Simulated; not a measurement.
# Cs2Cd2Br6, PBE: a self-consistent calculation at fixed positions

Program: an electronic-structure code (development build), plane waves with its own PAW datasets. The cell matches entry 4312887 of the Crystallography Open Database, at 1.033 times its volume per atom.

## Input

Lengths are in Å, energies in eV and positions fractional. Keys for the starting density, mixing and convergence are left out.

```yaml
crystal:
  lattice:
    - [3.90651, 6.766273, 0.0]
    - [-3.90651, 6.766273, 0.0]
    - [0.0, 0.0, 6.816084]
  atoms:
    - { symbol: Cs, position: [0.3333, 0.3334, 0.6336] }
    - { symbol: Cs, position: [0.6666, 0.6667, 0.1336] }
    - { symbol: Cd, position: [0.0, 0.0, 0.3784] }
    - { symbol: Cd, position: [0.0, 0.0, 0.8784] }
    - { symbol: Br, position: [0.33195, 0.83402, 0.6321] }
    - { symbol: Br, position: [0.16598, 0.16597, 0.1321] }
    - { symbol: Br, position: [0.83403, 0.33195, 0.6321] }
    - { symbol: Br, position: [0.66805, 0.16598, 0.1321] }
    - { symbol: Br, position: [0.83402, 0.83403, 0.6321] }
    - { symbol: Br, position: [0.16597, 0.66805, 0.1321] }
kpoints:
  mp_grid: { grid: [3, 3, 3], shift: [0.0, 0.0, 0.5] }
magnetization:
  spin_polarized: false
scf:
  occupations: { method: fermi_dirac, width: 0.0891 }
  lower_state_search: "off"
hamiltonian:
  pseudopotentials: { kind: paw }
  xc: pbe
basis:
  ecutwfc: 420
```

## Result

- Free energy: -44562.3659 eV per cell, -4456.2366 eV per atom (its zero depends on the PAW datasets)
- Energy extrapolated to zero smearing: -44562.3659 eV per cell
- Valence electrons: 100
- k-points at the start of the run: 10
- Spin: not polarised

Electrons near each atom are the smooth valence density's integral over a sphere (radii in Å: Cs 1.40, Cd 1.40, Br 1.40). The spheres may overlap, only waves up to 11 Å⁻¹ are summed, and the values aren't ionic charges.

| Atom | Electrons |
|---|---|
| Cs 1 | 6.67 |
| Cs 2 | 6.67 |
| Cd 3 | 18.55 |
| Cd 4 | 18.55 |
| Br 5 | 6.07 |
| Br 6 | 6.07 |
| Br 7 | 6.07 |
| Br 8 | 6.07 |
| Br 9 | 6.07 |
| Br 10 | 6.07 |

Long-wave Fourier components of the smooth valence density, as its integral over the cell times exp(-iG·r), in electrons:

| h k l | d, Å | Re | Im |
|---|---|---|---|
| 0 1 0 | 6.766 | 35.5 | 0.00 |
| 1 0 0 | 6.766 | 35.5 | 0.00 |
| 1 1 0 | 6.766 | 35.5 | 0.00 |
| 0 1 1 | 4.802 | 0.82 | 0.63 |
| 0 1 -1 | 4.802 | -0.82 | 0.63 |
| 1 0 1 | 4.802 | 0.82 | 0.63 |
| 1 0 -1 | 4.802 | -0.82 | 0.63 |
| 1 1 1 | 4.802 | -0.82 | -0.63 |
| 1 1 -1 | 4.802 | 0.82 | -0.63 |
| 1 -1 0 | 3.906 | 31.4 | 0.01 |
| 1 2 0 | 3.906 | 31.4 | 0.00 |
| 2 1 0 | 3.906 | 31.4 | 0.00 |
| 0 0 2 | 3.408 | -1.49 | 0.08 |
| 0 2 0 | 3.383 | 14.6 | 0.00 |

This state isn't known to be the ground state.
